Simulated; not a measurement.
# F6CuSn, r2SCAN +U: a self-consistent calculation at fixed positions

Program: an electronic-structure code (development build), plane waves with its own PAW datasets. The cell matches entry 1537437 of the Crystallography Open Database, at 0.969 times its volume per atom.

## Input

Lengths are in Å, energies in eV and positions fractional. Keys for the starting density, mixing and convergence are left out.

```yaml
crystal:
  lattice:
    - [2.53794463, 1.46527961, 4.5580793]
    - [-2.53794463, 1.46527961, 4.5580793]
    - [0.0, -2.93056912, 4.5580793]
  atoms:
    - { symbol: F, position: [0.421, 0.809, 0.019] }
    - { symbol: F, position: [0.019, 0.421, 0.809] }
    - { symbol: F, position: [0.809, 0.019, 0.421] }
    - { symbol: F, position: [0.579, 0.191, 0.981] }
    - { symbol: F, position: [0.981, 0.579, 0.191] }
    - { symbol: F, position: [0.191, 0.981, 0.579] }
    - { symbol: Cu, position: [0.5, 0.5, 0.5] }
    - { symbol: Sn, position: [0.0, 0.0, 0.0] }
kpoints:
  mp_grid: { grid: [4, 4, 4], shift: [0.5, 0.5, 0.5] }
magnetization:
  spin_polarized: true
scf:
  occupations: { method: gaussian, width: 0.0101 }
hamiltonian:
  pseudopotentials: { kind: paw }
  xc: r2scan
  hubbard:
    projectors: all-electron-ortho-atomic
    sites: [{ species: Cu, l: d, u: 2.89, j: 0.68 }]
basis:
  ecutwfc: 500
```

## Result

- Free energy: -17527.5538 eV per cell, -2190.9442 eV per atom (its zero depends on the PAW datasets)
- Energy extrapolated to zero smearing: -17527.5538 eV per cell
- Valence electrons: 75
- k-points at the start of the run: 32 (the crystal's symmetry wasn't imposed)
- Spin: collinear
- Total spin moment of the cell: about 1.0 μB

Electrons near each atom are the smooth valence density's integral over a sphere (radii in Å: F 0.96, Cu 1.40, Sn 1.40). The spheres may overlap, only waves up to 11 Å⁻¹ are summed, and the values aren't ionic charges. The spin moments are the program's own, from other spheres that don't overlap.

| Atom | Electrons | Spin moment, μB |
|---|---|---|
| F 1 | 6.75 | 0.02 |
| F 2 | 6.74 | 0.05 |
| F 3 | 6.75 | 0.01 |
| F 4 | 6.75 | 0.02 |
| F 5 | 6.74 | 0.05 |
| F 6 | 6.75 | 0.01 |
| Cu 7 | 17.52 | 0.84 |
| Sn 8 | 13.13 | 0.00 |

Eigenvalues of the Hubbard occupation matrices (spin up; spin down):

- Cu 7 3d: 0.99 0.99 0.99 0.99 0.99; 0.18 0.99 0.99 0.99 1.00

Long-wave Fourier components of the smooth valence density, as its integral over the cell times exp(-iG·r), in electrons:

| h k l | d, Å | Re | Im |
|---|---|---|---|
| 1 1 1 | 4.558 | -5.72 | 0.00 |
| 0 0 1 | 4.185 | -0.09 | 0.00 |
| 0 1 0 | 4.185 | -0.04 | 0.00 |
| 1 0 0 | 4.185 | -0.12 | 0.00 |
| 0 1 1 | 3.698 | 20.5 | 0.00 |
| 1 0 1 | 3.698 | 20.5 | 0.00 |
| 1 1 0 | 3.698 | 20.6 | 0.00 |
| 1 1 2 | 2.699 | 24.4 | 0.00 |
| 1 2 1 | 2.699 | 24.5 | 0.00 |
| 2 1 1 | 2.699 | 24.5 | 0.00 |
| 1 -1 0 | 2.538 | 7.02 | 0.00 |
| 0 1 -1 | 2.538 | 7.03 | 0.00 |
| 1 0 -1 | 2.538 | 7.05 | 0.00 |
| 1 2 2 | 2.322 | -10.6 | 0.00 |

This state isn't known to be the ground state.
